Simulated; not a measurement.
# Ca2Ni2Ge2Au2, PBE: a self-consistent calculation at fixed positions

Program: an electronic-structure code (development build), plane waves with its own PAW datasets. The cell is a known structure type with other elements put in, then strained and with its atoms displaced. It was generated, and needn't be a real material.

## Input

Lengths are in Å, energies in eV and positions fractional. Keys for the starting density, mixing and convergence are left out.

```yaml
crystal:
  lattice:
    - [4.351298, -0.010847, 0.028256]
    - [-0.010847, 4.313036, -0.016771]
    - [0.054799, -0.032526, 8.471612]
  atoms:
    - { symbol: Ca, position: [0.25057, 0.248035, 0.145737] }
    - { symbol: Ca, position: [0.74487, 0.738788, 0.841241] }
    - { symbol: Ni, position: [0.763214, 0.248621, 0.497729] }
    - { symbol: Ni, position: [0.256301, 0.761028, 0.50714] }
    - { symbol: Ge, position: [0.247815, 0.25989, 0.661904] }
    - { symbol: Ge, position: [0.745694, 0.735608, 0.337269] }
    - { symbol: Au, position: [0.756847, 0.25616, 0.99937] }
    - { symbol: Au, position: [0.239126, 0.738868, 0.005249] }
kpoints:
  mp_grid: { grid: [4, 4, 2], shift: [0.5, 0.5, 0.5] }
magnetization:
  spin_polarized: false
scf:
  occupations: { method: fermi_dirac }
  lower_state_search: "off"
hamiltonian:
  pseudopotentials: { kind: paw }
  xc: pbe
basis:
  ecutwfc: 420
```

## Result

- Free energy: -50200.5773 eV per cell, -6275.0722 eV per atom (its zero depends on the PAW datasets)
- Energy extrapolated to zero smearing: -50200.5278 eV per cell
- Valence electrons: 122
- k-points at the start of the run: 16
- Spin: not polarised

Electrons near each atom are the smooth valence density's integral over a sphere (radii in Å: Ca 1.40, Ni 1.38, Ge 1.40, Au 1.40). The spheres may overlap, only waves up to 11 Å⁻¹ are summed, and the values aren't ionic charges.

| Atom | Electrons |
|---|---|
| Ca 1 | 9.07 |
| Ca 2 | 8.91 |
| Ni 3 | 17.38 |
| Ni 4 | 17.38 |
| Ge 5 | 12.82 |
| Ge 6 | 12.77 |
| Au 7 | 18.15 |
| Au 8 | 18.16 |

Long-wave Fourier components of the smooth valence density, as its integral over the cell times exp(-iG·r), in electrons:

| h k l | d, Å | Re | Im |
|---|---|---|---|
| 0 0 1 | 8.471 | -2.39 | 0.41 |
| 1 0 0 | 4.351 | 1.92 | -0.03 |
| 0 1 0 | 4.313 | -2.56 | -0.11 |
| 0 0 2 | 4.235 | 45.4 | -2.26 |
| 1 0 1 | 3.891 | 8.81 | -0.21 |
| 0 1 -1 | 3.855 | -9.20 | -0.25 |
| 1 0 -1 | 3.850 | -7.12 | -0.48 |
| 0 1 1 | 3.832 | 5.14 | -0.51 |
| 1 -1 0 | 3.071 | -20.4 | 0.74 |
| 1 1 0 | 3.055 | 20.2 | -3.17 |
| 1 0 2 | 3.055 | -28.6 | -1.38 |
| 0 1 -2 | 3.034 | 26.0 | -0.37 |
| 1 0 -2 | 3.015 | 32.4 | -0.43 |
| 0 1 2 | 3.010 | -24.7 | -1.77 |

This state isn't known to be the ground state.
